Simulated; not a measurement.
# O2H2SPd2F4, r2SCAN: a self-consistent calculation at fixed positions

Program: an electronic-structure code (development build), plane waves with its own PAW datasets. The cell is a stack of two films. It was generated, and needn't be a real material.

## Input

Lengths are in Å, energies in eV and positions fractional. Keys for the starting density, mixing and convergence are left out.

```yaml
crystal:
  lattice:
    - [5.083145, -0.046794, -0.158788]
    - [-0.029536, 3.27179, 0.048281]
    - [-0.249804, 0.120335, 8.142803]
  atoms:
    - { symbol: O, position: [0.784385, 0.383984, 0.063257] }
    - { symbol: O, position: [0.522967, 0.885643, 0.172965] }
    - { symbol: H, position: [0.417914, 0.380081, 0.059367] }
    - { symbol: H, position: [0.876694, 0.897368, 0.166831] }
    - { symbol: S, position: [0.170737, 0.396854, 0.292376] }
    - { symbol: Pd, position: [0.16057, 0.266559, 0.622115], spin: 1.0 }
    - { symbol: Pd, position: [0.666799, 0.754628, 0.923986], spin: 1.0 }
    - { symbol: F, position: [0.485225, 0.243636, 0.810258] }
    - { symbol: F, position: [0.962454, 0.725964, 0.730608] }
    - { symbol: F, position: [0.850531, 0.268528, 0.435123] }
    - { symbol: F, position: [0.356296, 0.714089, 0.505732] }
kpoints:
  mp_grid: { grid: [4, 6, 3], shift: [0.5, 0.5, 0.0] }
magnetization:
  spin_polarized: true
scf:
  occupations: { method: fermi_dirac }
hamiltonian:
  pseudopotentials: { kind: paw }
  xc: r2scan
basis:
  ecutwfc: 500
```

## Result

- Free energy: -19268.1587 eV per cell, -1751.6508 eV per atom (its zero depends on the PAW datasets)
- Energy extrapolated to zero smearing: -19268.1131 eV per cell
- Valence electrons: 84
- k-points at the start of the run: 36
- Spin: collinear
- Total spin moment of the cell: about 0.1 μB

Electrons near each atom are the smooth valence density's integral over a sphere (radii in Å: O 0.95, H 0.66, S 1.32, Pd 1.40, F 0.96). The spheres may overlap, only waves up to 11 Å⁻¹ are summed, and the values aren't ionic charges. The spin moments are the program's own, from other spheres that don't overlap.

| Atom | Electrons | Spin moment, μB |
|---|---|---|
| O 1 | 5.64 | -0.34 |
| O 2 | 5.30 | -0.36 |
| H 3 | 0.40 | 0.06 |
| H 4 | 0.39 | 0.07 |
| S 5 | 4.76 | -0.36 |
| Pd 6 | 17.09 | 1.23 |
| Pd 7 | 17.76 | -0.30 |
| F 8 | 6.76 | 0.03 |
| F 9 | 6.71 | 0.10 |
| F 10 | 6.61 | 0.09 |
| F 11 | 6.69 | 0.07 |

Long-wave Fourier components of the smooth valence density, as its integral over the cell times exp(-iG·r), in electrons:

| h k l | d, Å | Re | Im |
|---|---|---|---|
| 0 0 1 | 8.129 | -0.69 | 16.3 |
| 1 0 0 | 5.075 | -2.11 | 3.87 |
| 1 0 -1 | 4.429 | -20.1 | 22.6 |
| 1 0 1 | 4.191 | -12.5 | 27.6 |
| 0 0 2 | 4.064 | 6.17 | -2.80 |
| 1 0 -2 | 3.272 | 12.6 | 18.4 |
| 0 1 0 | 3.270 | -5.59 | -1.73 |
| 1 0 2 | 3.081 | -20.2 | -2.34 |
| 0 1 1 | 3.065 | 2.22 | 13.4 |
| 0 1 -1 | 3.004 | 1.76 | 15.4 |
| 1 -1 0 | 2.770 | 5.85 | 11.1 |
| 1 1 0 | 2.728 | -16.2 | -9.67 |
| 0 0 3 | 2.709 | -2.45 | 4.86 |
| 1 -1 -1 | 2.670 | -1.63 | -23.4 |

This state isn't known to be the ground state.
